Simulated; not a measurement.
# Sb3CuHf2, r2SCAN: a self-consistent calculation at fixed positions

Program: an electronic-structure code (development build), plane waves with its own PAW datasets. The cell is strained, with displaced atoms. It was generated, and needn't be a real material.

## Input

Lengths are in Å, energies in eV and positions fractional. Keys for the starting density, mixing and convergence are left out.

```yaml
crystal:
  lattice:
    - [3.837123, 0.026147, 0.047983]
    - [0.026147, 3.916549, -0.046712]
    - [0.10516, -0.102375, 8.555535]
  atoms:
    - { symbol: Sb, position: [0.497278, 0.509336, 0.004576] }
    - { symbol: Cu, position: [0.997752, 0.99319, 0.000193] }
    - { symbol: Hf, position: [0.993136, 0.508723, 0.72844] }
    - { symbol: Hf, position: [0.508707, 0.004633, 0.264442] }
    - { symbol: Sb, position: [0.985526, 0.499805, 0.377531] }
    - { symbol: Sb, position: [0.508502, 0.987512, 0.61892] }
kpoints:
  mp_grid: { grid: [5, 5, 2], shift: [0.0, 0.5, 0.5] }
magnetization:
  spin_polarized: false
scf:
  occupations: { method: fermi_dirac }
  lower_state_search: "off"
hamiltonian:
  pseudopotentials: { kind: paw }
  xc: r2scan
basis:
  ecutwfc: 500
```

## Result

- Free energy: -57597.0165 eV per cell, -9599.5028 eV per atom (its zero depends on the PAW datasets)
- Energy extrapolated to zero smearing: -57596.9655 eV per cell
- Valence electrons: 116
- k-points at the start of the run: 25
- Spin: not polarised

Electrons near each atom are the smooth valence density's integral over a sphere (radii in Å: Sb 1.40, Cu 1.40, Hf 1.40). The spheres may overlap, only waves up to 11 Å⁻¹ are summed, and the values aren't ionic charges.

| Atom | Electrons |
|---|---|
| Sb 1 | 13.28 |
| Cu 2 | 18.56 |
| Hf 3 | 23.94 |
| Hf 4 | 23.96 |
| Sb 5 | 13.34 |
| Sb 6 | 13.34 |

Long-wave Fourier components of the smooth valence density, as its integral over the cell times exp(-iG·r), in electrons:

| h k l | d, Å | Re | Im |
|---|---|---|---|
| 0 0 1 | 8.552 | 6.49 | -0.78 |
| 0 0 2 | 4.276 | -11.7 | -2.50 |
| 0 1 0 | 3.915 | 5.32 | 2.68 |
| 1 0 0 | 3.836 | 5.32 | 3.54 |
| 0 1 -1 | 3.593 | 8.36 | 24.6 |
| 1 0 1 | 3.533 | 5.31 | 23.1 |
| 0 1 1 | 3.528 | 4.11 | -23.2 |
| 1 0 -1 | 3.468 | 4.38 | -25.3 |
| 0 1 -2 | 2.923 | 4.67 | 10.0 |
| 1 0 2 | 2.892 | 5.41 | 8.54 |
| 0 1 2 | 2.853 | 6.85 | -8.30 |
| 0 0 3 | 2.851 | 44.9 | 0.33 |
| 1 0 -2 | 2.820 | 6.04 | -11.3 |
| 1 1 0 | 2.759 | -26.9 | 1.05 |

This state isn't known to be the ground state.
